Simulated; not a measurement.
# Rh2LuSi2, PBE: a self-consistent calculation at fixed positions

Program: an electronic-structure code (development build), plane waves with its own PAW datasets. The cell is disordered. It was generated, and needn't be a real material.

## Input

Lengths are in Å, energies in eV and positions fractional. Keys for the starting density, mixing and convergence are left out.

```yaml
crystal:
  lattice:
    - [4.512984, 0.263717, 0.184649]
    - [-0.452391, 4.426286, -0.334392]
    - [0.600422, -0.236066, 4.284917]
  atoms:
    - { symbol: Rh, position: [0.348244, 0.901946, 0.006084] }
    - { symbol: Rh, position: [0.882832, 0.54751, 0.935183] }
    - { symbol: Lu, position: [0.84021, 0.973201, 0.505244] }
    - { symbol: Si, position: [0.327729, 0.281683, 0.670538] }
    - { symbol: Si, position: [0.383762, 0.432618, 0.199473] }
kpoints:
  mp_grid: { grid: [4, 4, 4], shift: [0.5, 0.0, 0.0] }
magnetization:
  spin_polarized: false
scf:
  occupations: { method: fermi_dirac }
  lower_state_search: "off"
hamiltonian:
  pseudopotentials: { kind: paw }
  xc: pbe
basis:
  ecutwfc: 420
```

## Result

- Free energy: -28811.6338 eV per cell, -5762.3268 eV per atom (its zero depends on the PAW datasets)
- Energy extrapolated to zero smearing: -28811.5853 eV per cell
- Valence electrons: 67
- k-points at the start of the run: 32
- Spin: not polarised

Electrons near each atom are the smooth valence density's integral over a sphere (radii in Å: Rh 1.40, Lu 1.40, Si 1.40). The spheres may overlap, only waves up to 11 Å⁻¹ are summed, and the values aren't ionic charges.

| Atom | Electrons |
|---|---|
| Rh 1 | 16.52 |
| Rh 2 | 16.42 |
| Lu 3 | 22.96 |
| Si 4 | 3.93 |
| Si 5 | 3.88 |

Long-wave Fourier components of the smooth valence density, as its integral over the cell times exp(-iG·r), in electrons:

| h k l | d, Å | Re | Im |
|---|---|---|---|
| 1 0 0 | 4.453 | 10.5 | 11.9 |
| 0 1 0 | 4.415 | 15.8 | 12.2 |
| 0 0 1 | 4.226 | 5.07 | 5.33 |
| 1 0 1 | 3.366 | -12.4 | -12.9 |
| 0 1 -1 | 3.285 | -18.2 | 10.4 |
| 1 -1 0 | 3.171 | -2.06 | -0.27 |
| 1 1 0 | 3.102 | -3.69 | 2.23 |
| 0 1 1 | 2.864 | -17.8 | 3.26 |
| 1 -1 1 | 2.855 | -22.4 | -25.1 |
| 1 0 -1 | 2.833 | -4.41 | -19.5 |
| 1 1 1 | 2.529 | -12.4 | -30.5 |
| 1 1 -1 | 2.473 | -13.8 | -22.7 |
| 1 -1 -1 | 2.305 | -23.5 | -18.5 |
| 2 0 0 | 2.227 | -7.75 | 28.1 |

This state isn't known to be the ground state.
